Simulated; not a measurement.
# Ag3Ca3P3, a composed functional: a self-consistent calculation at fixed positions

Program: an electronic-structure code (development build), plane waves with its own PAW datasets. The cell is a known structure type with other elements put in, at an estimated volume. It was generated, and needn't be a real material.

## Input

Lengths are in Å, energies in eV and positions fractional. Keys for the starting density, mixing and convergence are left out.

```yaml
crystal:
  lattice:
    - [7.018008, 0.0, 0.0]
    - [-3.509004, 6.077776, 0.0]
    - [0.0, 0.0, 4.159758]
  atoms:
    - { symbol: Ag, position: [0.2492, 0.0, 0.0] }
    - { symbol: Ag, position: [0.7508, 0.7508, 0.0] }
    - { symbol: Ag, position: [0.0, 0.2492, 0.0] }
    - { symbol: Ca, position: [0.5854, 0.0, 0.5] }
    - { symbol: Ca, position: [0.4146, 0.4146, 0.5] }
    - { symbol: Ca, position: [0.0, 0.5854, 0.5] }
    - { symbol: P, position: [0.3333, 0.6667, 0.0] }
    - { symbol: P, position: [0.6667, 0.3333, 0.0] }
    - { symbol: P, position: [0.0, 0.0, 0.5] }
kpoints:
  mp_grid: { grid: [2, 2, 3], shift: [0, 0, 0] }
magnetization:
  spin_polarized: false
scf:
  occupations: { method: fermi_dirac }
hamiltonian:
  pseudopotentials: { kind: paw }
  xc:
    exchange: hjs_pbesol
    correlation: pbesol
    exx: { coeff: 0.233, omega: 0.19 }
basis:
  ecutwfc: 420
```

## Result

The hybrid ran on the mesh above. Its free energy and density were then corrected to a 3×3×4 mesh, by adding the change that a PBEsol run showed between the two meshes.

- Free energy: -30272.2873 eV per cell, -3363.5875 eV per atom (its zero depends on the PAW datasets)
- Valence electrons: 102
- k-points at the start of the run: 6
- Spin: not polarised

Electrons near each atom are the smooth valence density's integral over a sphere (radii in Å: Ag 1.40, Ca 1.40, P 1.39). The spheres may overlap, only waves up to 11 Å⁻¹ are summed, and the values aren't ionic charges.

| Atom | Electrons |
|---|---|
| Ag 1 | 18.14 |
| Ag 2 | 18.14 |
| Ag 3 | 18.14 |
| Ca 4 | 8.48 |
| Ca 5 | 8.48 |
| Ca 6 | 8.48 |
| P 7 | 4.54 |
| P 8 | 4.54 |
| P 9 | 4.51 |

Long-wave Fourier components of the smooth valence density, as its integral over the cell times exp(-iG·r), in electrons:

| h k l | d, Å | Re | Im |
|---|---|---|---|
| 0 1 0 | 6.078 | 11.2 | 0.00 |
| 1 0 0 | 6.078 | 11.2 | 0.00 |
| 1 -1 0 | 6.078 | 11.2 | 0.00 |
| 0 0 1 | 4.160 | 27.5 | 0.00 |
| 1 1 0 | 3.509 | -14.3 | -15.8 |
| 1 -2 0 | 3.509 | -14.3 | -15.8 |
| 2 -1 0 | 3.509 | -14.3 | 15.8 |
| 0 1 1 | 3.433 | 13.7 | 0.00 |
| 0 1 -1 | 3.433 | 13.7 | 0.00 |
| 1 0 1 | 3.433 | 13.7 | 0.00 |
| 1 0 -1 | 3.433 | 13.7 | 0.00 |
| 1 -1 1 | 3.433 | 13.7 | 0.00 |
| 1 -1 -1 | 3.433 | 13.7 | 0.00 |
| 0 2 0 | 3.039 | -1.82 | 0.00 |

This state isn't known to be the ground state.
